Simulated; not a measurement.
# Sb4Lu2, r2SCAN: a self-consistent calculation at fixed positions

Program: an electronic-structure code (development build), plane waves with its own PAW datasets. The cell is a known structure type with other elements put in, at an estimated volume. It was generated, and needn't be a real material.

## Input

Lengths are in Å, energies in eV and positions fractional. Keys for the starting density, mixing and convergence are left out.

```yaml
crystal:
  lattice:
    - [4.289523, 0.0, 0.0]
    - [0.0, 4.289523, 0.0]
    - [0.0, 0.0, 8.596416]
  atoms:
    - { symbol: Sb, position: [0.0, 0.0, 0.0] }
    - { symbol: Sb, position: [0.5, 0.5, 0.0] }
    - { symbol: Sb, position: [0.5, 0.0, 0.643] }
    - { symbol: Sb, position: [0.0, 0.5, 0.357] }
    - { symbol: Lu, position: [0.5, 0.0, 0.28] }
    - { symbol: Lu, position: [0.0, 0.5, 0.72] }
kpoints:
  mp_grid: { grid: [4, 4, 2], shift: [0.5, 0.5, 0.5] }
magnetization:
  spin_polarized: false
scf:
  occupations: { method: gaussian, width: 0.0164 }
  lower_state_search: "off"
hamiltonian:
  pseudopotentials: { kind: paw }
  xc: r2scan
basis:
  ecutwfc: 500
```

## Result

- Free energy: -55487.9096 eV per cell, -9247.9849 eV per atom (its zero depends on the PAW datasets)
- Energy extrapolated to zero smearing: -55487.9096 eV per cell
- Valence electrons: 110
- k-points at the start of the run: 3
- Spin: not polarised

Electrons near each atom are the smooth valence density's integral over a sphere (radii in Å: Sb 1.40, Lu 1.40). The spheres may overlap, only waves up to 11 Å⁻¹ are summed, and the values aren't ionic charges.

| Atom | Electrons |
|---|---|
| Sb 1 | 13.15 |
| Sb 2 | 13.15 |
| Sb 3 | 13.19 |
| Sb 4 | 13.19 |
| Lu 5 | 22.84 |
| Lu 6 | 22.84 |

Long-wave Fourier components of the smooth valence density, as the integral over the cell of the density times exp(-iG·r), in electrons:

| h k l | d, Å | Re | Im |
|---|---|---|---|
| 0 0 1 | 8.596 | 1.52 | 0.00 |
| 0 0 2 | 4.298 | -20.3 | 0.00 |
| 0 1 1 | 3.838 | 0.00 | -21.4 |
| 0 1 -1 | 3.838 | 0.00 | 21.4 |
| 1 0 1 | 3.838 | 0.00 | 21.4 |
| 1 0 -1 | 3.838 | 0.00 | -21.4 |
| 0 1 2 | 3.036 | 0.00 | -4.90 |
| 0 1 -2 | 3.036 | 0.00 | 4.90 |
| 1 0 2 | 3.036 | 0.00 | 4.90 |
| 1 0 -2 | 3.036 | 0.00 | -4.90 |
| 1 1 0 | 3.033 | -34.4 | 0.00 |
| 1 -1 0 | 3.033 | -34.4 | 0.00 |
| 0 0 3 | 2.865 | 50.3 | 0.00 |
| 1 1 1 | 2.860 | 33.8 | 0.00 |

This state isn't known to be the ground state.
